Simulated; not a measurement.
# EuBi2Mg2, PBE with spin-orbit coupling: a self-consistent calculation at fixed positions

Program: an electronic-structure code (development build), plane waves with its own PAW datasets. The cell is strained, with displaced atoms. It was generated, and needn't be a real material.

## Input

Lengths are in Å, energies in eV and positions fractional. Keys for the starting density, mixing and convergence are left out.

```yaml
crystal:
  lattice:
    - [4.903838, -0.063273, 0.001777]
    - [-2.506715, 4.196016, 0.080495]
    - [0.002919, 0.154336, 7.731694]
  atoms:
    - { symbol: Eu, position: [0.016596, 0.008414, 0.999121], spin: 7, spin_axis: [0.00038, 0.01996, 0.9998] }
    - { symbol: Bi, position: [0.654293, 0.328552, 0.240367] }
    - { symbol: Bi, position: [0.338451, 0.659049, 0.755437] }
    - { symbol: Mg, position: [0.67635, 0.350406, 0.627943] }
    - { symbol: Mg, position: [0.32812, 0.659878, 0.370599] }
kpoints:
  mp_grid: { grid: [4, 4, 3], shift: [0.0, 0.5, 0.0] }
magnetization:
  noncollinear: true
  spin_orbit: true
scf:
  occupations: { method: fermi_dirac }
hamiltonian:
  pseudopotentials: { kind: paw_fr }
  xc: pbe
basis:
  ecutwfc: 420
```

## Result

- Free energy: -37503.0038 eV per cell, -7500.6008 eV per atom (its zero depends on the PAW datasets)
- Energy extrapolated to zero smearing: -37502.9777 eV per cell
- Valence electrons: 67
- k-points at the start of the run: 48
- Spin: spinor wavefunctions
- Total spin moment of the cell: about (-5.6, -2.8, 3.0) μB

Electrons near each atom are the smooth valence density's integral over a sphere (radii in Å: Eu 1.40, Bi 1.40, Mg 1.40). The spheres may overlap, only waves up to 11 Å⁻¹ are summed, and the values aren't ionic charges. The spin moments are the program's own, under a smooth weight round each atom that overlaps its neighbours', so an atom can show some of a neighbour's spin and they needn't add up to the total.

| Atom | Electrons | Spin moment (x, y, z), μB |
|---|---|---|
| Eu 1 | 14.77 | -5.19, -2.55, 2.78 |
| Bi 2 | 13.06 | 0.01, 0.01, -0.01 |
| Bi 3 | 13.06 | 0.01, 0.01, -0.01 |
| Mg 4 | 8.83 | 0.00, 0.00, 0.00 |
| Mg 5 | 8.83 | 0.00, 0.00, 0.00 |

Long-wave Fourier components of the smooth valence density, as its integral over the cell times exp(-iG·r), in electrons:

| h k l | d, Å | Re | Im |
|---|---|---|---|
| 0 0 1 | 7.727 | 3.72 | 0.04 |
| 1 -1 0 | 4.273 | -4.87 | -0.62 |
| 1 0 0 | 4.177 | -6.79 | -1.44 |
| 0 1 0 | 4.161 | -7.58 | -0.78 |
| 0 0 2 | 3.864 | -9.01 | -0.41 |
| 1 -1 -1 | 3.770 | 24.0 | -1.23 |
| 0 1 1 | 3.725 | 9.33 | -1.87 |
| 1 -1 1 | 3.710 | 8.35 | -0.14 |
| 1 0 1 | 3.707 | 22.1 | -0.51 |
| 1 0 -1 | 3.642 | 9.31 | -1.67 |
| 0 1 -1 | 3.605 | 23.8 | -0.12 |
| 1 -1 -2 | 2.893 | 29.9 | -0.81 |
| 0 1 2 | 2.889 | 4.78 | 0.28 |
| 1 0 2 | 2.866 | 31.2 | -0.47 |

This state isn't known to be the ground state.
